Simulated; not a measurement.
# Mg2In2, r2SCAN: a self-consistent calculation at fixed positions

Program: an electronic-structure code (development build), plane waves with its own PAW datasets. The cell matches entry 1538230 of the Crystallography Open Database, at 0.996 times its volume per atom.

## Input

Lengths are in Å, energies in eV and positions fractional. Keys for the starting density, mixing and convergence are left out.

```yaml
crystal:
  lattice:
    - [4.57421251, 0.0, 0.0]
    - [0.0, 4.57421251, 0.0]
    - [0.0, 0.0, 4.38645007]
  atoms:
    - { symbol: Mg, position: [0.0, 0.5, 0.5] }
    - { symbol: Mg, position: [0.5, 0.0, 0.5] }
    - { symbol: In, position: [0.0, 0.0, 0.0] }
    - { symbol: In, position: [0.5, 0.5, 0.0] }
kpoints:
  mp_grid: { grid: [4, 4, 4], shift: [0.5, 0.5, 0.0] }
magnetization:
  spin_polarized: false
scf:
  occupations: { method: fermi_dirac, width: 0.0211 }
  lower_state_search: "off"
hamiltonian:
  pseudopotentials: { kind: paw }
  xc: r2scan
basis:
  ecutwfc: 500
```

## Result

- Free energy: -15077.0554 eV per cell, -3769.2638 eV per atom (its zero depends on the PAW datasets)
- Energy extrapolated to zero smearing: -15077.0552 eV per cell
- Valence electrons: 46
- k-points at the start of the run: 9
- Spin: not polarised

Electrons near each atom are the smooth valence density's integral over a sphere (radii in Å: Mg 1.40, In 1.40). The spheres may overlap, only waves up to 11 Å⁻¹ are summed, and the values aren't ionic charges.

| Atom | Electrons |
|---|---|
| Mg 1 | 8.83 |
| Mg 2 | 8.83 |
| In 3 | 11.49 |
| In 4 | 11.49 |

Long-wave Fourier components of the smooth valence density, as its integral over the cell times exp(-iG·r), in electrons:

| h k l | d, Å | Re | Im |
|---|---|---|---|
| 0 0 1 | 4.386 | 3.29 | 0.00 |
| 1 1 0 | 3.235 | 1.61 | 0.00 |
| 1 -1 0 | 3.235 | 1.61 | 0.00 |
| 1 1 1 | 2.603 | 26.3 | 0.00 |
| 1 1 -1 | 2.603 | 26.3 | 0.00 |
| 1 -1 1 | 2.603 | 26.3 | 0.00 |
| 1 -1 -1 | 2.603 | 26.3 | 0.00 |
| 0 2 0 | 2.287 | 23.7 | 0.00 |
| 2 0 0 | 2.287 | 23.7 | 0.00 |
| 0 0 2 | 2.193 | 22.7 | 0.00 |
| 0 2 1 | 2.028 | -2.00 | 0.00 |
| 0 2 -1 | 2.028 | -2.00 | 0.00 |
| 2 0 1 | 2.028 | -2.00 | 0.00 |
| 2 0 -1 | 2.028 | -2.00 | 0.00 |

This state isn't known to be the ground state.
